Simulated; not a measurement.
# Nd2Al2, r2SCAN: a self-consistent calculation at fixed positions

Program: an electronic-structure code (development build), plane waves with its own PAW datasets. The cell is a known structure type with other elements put in, at an estimated volume. It was generated, and needn't be a real material.

## Input

Lengths are in Å, energies in eV and positions fractional. Keys for the starting density, mixing and convergence are left out.

```yaml
crystal:
  lattice:
    - [0.0, 2.49615878, 2.49615878]
    - [2.49615878, 0.0, 2.49615878]
    - [4.99231756, 4.99231756, 0.0]
  atoms:
    - { symbol: Nd, position: [0.5, 0.5, 0.25], spin: 3.0 }
    - { symbol: Nd, position: [0.5, 0.5, 0.75], spin: 3.0 }
    - { symbol: Al, position: [0.0, 0.0, 0.0] }
    - { symbol: Al, position: [0.0, 0.0, 0.5] }
kpoints:
  mp_grid: { grid: [6, 6, 3], shift: [0.0, 0.0, 0.5] }
magnetization:
  spin_polarized: true
scf:
  occupations: { method: fermi_dirac }
hamiltonian:
  pseudopotentials: { kind: paw }
  xc: r2scan
basis:
  ecutwfc: 500
```

## Result

- Free energy: -15761.4364 eV per cell, -3940.3591 eV per atom (its zero depends on the PAW datasets)
- Energy extrapolated to zero smearing: -15761.3696 eV per cell
- Valence electrons: 34
- k-points at the start of the run: 56 (the crystal's symmetry wasn't imposed)
- Spin: collinear
- Total spin moment of the cell: about 7.3 μB

Electrons near each atom are the smooth valence density's integral over a sphere (radii in Å: Nd 1.40, Al 1.40). The spheres may overlap, only waves up to 11 Å⁻¹ are summed, and the values aren't ionic charges. The spin moments are the program's own, from other spheres that don't overlap.

| Atom | Electrons | Spin moment, μB |
|---|---|---|
| Nd 1 | 12.40 | 2.99 |
| Nd 2 | 12.40 | 2.99 |
| Al 3 | 3.13 | 0.13 |
| Al 4 | 3.13 | 0.13 |

Long-wave Fourier components of the smooth valence density, as its integral over the cell times exp(-iG·r), in electrons:

| h k l | d, Å | Re | Im |
|---|---|---|---|
| 1 0 0 | 2.882 | -11.5 | 0.00 |
| 0 0 2 | 2.882 | -11.5 | 0.00 |
| 0 1 0 | 2.882 | -11.5 | 0.00 |
| 1 1 2 | 2.882 | -11.5 | 0.00 |
| 1 0 2 | 2.496 | 10.0 | 0.00 |
| 0 1 2 | 2.496 | 10.0 | 0.00 |
| 1 1 0 | 2.496 | 10.0 | 0.00 |
| 1 0 -2 | 1.765 | 3.75 | 0.00 |
| 1 1 4 | 1.765 | 3.75 | 0.00 |
| 2 1 2 | 1.765 | 3.73 | 0.00 |
| 0 1 -2 | 1.765 | 3.76 | 0.00 |
| 1 2 2 | 1.765 | 3.73 | 0.00 |
| 1 -1 0 | 1.765 | 3.73 | 0.00 |
| 0 1 4 | 1.505 | -2.23 | 0.00 |

This state isn't known to be the ground state. An open f shell has many self-consistent states, and a run often ends in a higher one.
